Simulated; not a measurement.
# Ge2Fe2S5Cl, BLYP: a self-consistent calculation at fixed positions

Program: an electronic-structure code (development build), plane waves with its own PAW datasets. The cell is a crystal's, with a point defect. It was generated, and needn't be a real material.

## Input

Lengths are in Å, energies in eV and positions fractional. Keys for the starting density, mixing and convergence are left out.

```yaml
crystal:
  lattice:
    - [6.159732, -0.024109, -0.120703]
    - [-3.100745, 5.312638, 0.042441]
    - [-3.213983, 1.757128, 6.552918]
  atoms:
    - { symbol: Ge, position: [0.613975, 0.454759, 0.703362] }
    - { symbol: Fe, position: [0.778463, 0.153328, 0.462485] }
    - { symbol: Fe, position: [0.185844, 0.840696, 0.499033] }
    - { symbol: S, position: [0.549313, 0.077111, 0.736328] }
    - { symbol: S, position: [0.932318, 0.737025, 0.735587] }
    - { symbol: S, position: [0.260462, 0.455977, 0.702986] }
    - { symbol: Ge, position: [0.449644, 0.529862, 0.34173] }
    - { symbol: Cl, position: [0.398194, 0.925424, 0.233756] }
    - { symbol: S, position: [0.091391, 0.249973, 0.213724] }
    - { symbol: S, position: [0.758663, 0.560547, 0.250032] }
kpoints:
  mp_grid: { grid: [4, 4, 3], shift: [0.0, 0.5, 0.5] }
magnetization:
  spin_polarized: false
scf:
  occupations: { method: gaussian, width: 0.0194 }
  lower_state_search: "off"
hamiltonian:
  pseudopotentials: { kind: paw }
  xc: blyp
basis:
  ecutwfc: 420
```

## Result

- Free energy: -23201.9808 eV per cell, -2320.1981 eV per atom (its zero depends on the PAW datasets)
- Energy extrapolated to zero smearing: -23201.9796 eV per cell
- Valence electrons: 97
- k-points at the start of the run: 24
- Spin: not polarised

Electrons near each atom are the smooth valence density's integral over a sphere (radii in Å: Ge 1.40, Fe 1.40, S 1.32, Cl 1.28). The spheres may overlap, only waves up to 11 Å⁻¹ are summed, and the values aren't ionic charges.

| Atom | Electrons |
|---|---|
| Ge 1 | 14.19 |
| Fe 2 | 15.22 |
| Fe 3 | 15.41 |
| S 4 | 5.45 |
| S 5 | 5.74 |
| S 6 | 5.34 |
| Ge 7 | 13.42 |
| Cl 8 | 6.24 |
| S 9 | 5.35 |
| S 10 | 5.33 |

Long-wave Fourier components of the smooth valence density, as its integral over the cell times exp(-iG·r), in electrons:

| h k l | d, Å | Re | Im |
|---|---|---|---|
| 0 0 1 | 6.495 | -40.0 | -3.04 |
| 1 -1 -1 | 5.193 | -6.35 | 1.93 |
| 0 1 0 | 5.123 | -7.75 | -0.08 |
| 1 0 0 | 5.071 | -13.1 | 2.52 |
| 1 0 -1 | 4.734 | 8.70 | -0.84 |
| 0 1 1 | 4.642 | -3.10 | -5.53 |
| 1 -1 0 | 4.625 | -3.53 | -7.84 |
| 1 -1 -2 | 3.655 | -9.38 | 4.39 |
| 0 1 -1 | 3.599 | -4.81 | 2.52 |
| 1 0 1 | 3.523 | -5.43 | -0.28 |
| 0 0 2 | 3.247 | -7.37 | 4.42 |
| 1 0 -2 | 3.198 | 18.4 | 0.05 |
| 0 1 2 | 3.129 | 23.3 | 1.94 |
| 1 -1 1 | 3.103 | 21.4 | 1.68 |

This state isn't known to be the ground state.
